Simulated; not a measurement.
# Si4Sn4Ir4, PBE: a self-consistent calculation at fixed positions

Program: an electronic-structure code (development build), plane waves with its own PAW datasets. The cell is a known structure type with other elements put in, at an estimated volume. It was generated, and needn't be a real material.

## Input

Lengths are in Å, energies in eV and positions fractional. Keys for the starting density, mixing and convergence are left out.

```yaml
crystal:
  lattice:
    - [6.791857, 0.0, 0.0]
    - [0.0, 4.216, 0.0]
    - [0.0, 0.0, 7.561438]
  atoms:
    - { symbol: Si, position: [0.2055, 0.25, 0.1152] }
    - { symbol: Si, position: [0.2945, 0.75, 0.6152] }
    - { symbol: Si, position: [0.7055, 0.25, 0.3848] }
    - { symbol: Si, position: [0.7945, 0.75, 0.8848] }
    - { symbol: Sn, position: [0.99205, 0.25, 0.68639] }
    - { symbol: Sn, position: [0.50795, 0.75, 0.18639] }
    - { symbol: Sn, position: [0.49205, 0.25, 0.81361] }
    - { symbol: Sn, position: [0.00795, 0.75, 0.31361] }
    - { symbol: Ir, position: [0.34184, 0.25, 0.43741] }
    - { symbol: Ir, position: [0.15816, 0.75, 0.93741] }
    - { symbol: Ir, position: [0.84184, 0.25, 0.06259] }
    - { symbol: Ir, position: [0.65816, 0.75, 0.56259] }
kpoints:
  mp_grid: { grid: [3, 4, 3], shift: [0.0, 0.5, 0.5] }
magnetization:
  spin_polarized: false
scf:
  occupations: { method: fermi_dirac }
  lower_state_search: "off"
hamiltonian:
  pseudopotentials: { kind: paw }
  xc: pbe
basis:
  ecutwfc: 420
```

## Result

- Free energy: -74382.6118 eV per cell, -6198.5510 eV per atom (its zero depends on the PAW datasets)
- Energy extrapolated to zero smearing: -74382.5055 eV per cell
- Valence electrons: 140
- k-points at the start of the run: 8
- Spin: not polarised

Electrons near each atom are the smooth valence density's integral over a sphere (radii in Å: Si 1.40, Sn 1.40, Ir 1.40). The spheres may overlap, only waves up to 11 Å⁻¹ are summed, and the values aren't ionic charges.

| Atom | Electrons |
|---|---|
| Si 1 | 3.53 |
| Si 2 | 3.53 |
| Si 3 | 3.53 |
| Si 4 | 3.53 |
| Sn 5 | 12.22 |
| Sn 6 | 12.22 |
| Sn 7 | 12.22 |
| Sn 8 | 12.22 |
| Ir 9 | 16.02 |
| Ir 10 | 16.02 |
| Ir 11 | 16.02 |
| Ir 12 | 16.02 |

Long-wave Fourier components of the smooth valence density, as its integral over the cell times exp(-iG·r), in electrons:

| h k l | d, Å | Re | Im |
|---|---|---|---|
| 1 0 1 | 5.053 | 12.8 | 0.00 |
| 1 0 -1 | 5.053 | 12.8 | 0.00 |
| 0 0 2 | 3.781 | 7.93 | 0.00 |
| 0 1 1 | 3.682 | 12.3 | 0.00 |
| 0 1 -1 | 3.682 | -12.3 | 0.00 |
| 2 0 0 | 3.396 | 12.8 | 0.00 |
| 1 0 2 | 3.303 | 22.0 | 0.00 |
| 1 0 -2 | 3.303 | -22.0 | 0.00 |
| 1 1 1 | 3.237 | 28.8 | 0.00 |
| 1 1 -1 | 3.237 | 28.8 | 0.00 |
| 1 -1 1 | 3.237 | -28.8 | 0.00 |
| 1 -1 -1 | 3.237 | -28.8 | 0.00 |
| 2 0 1 | 3.098 | 9.69 | 0.00 |
| 2 0 -1 | 3.098 | -9.69 | 0.00 |

This state isn't known to be the ground state.
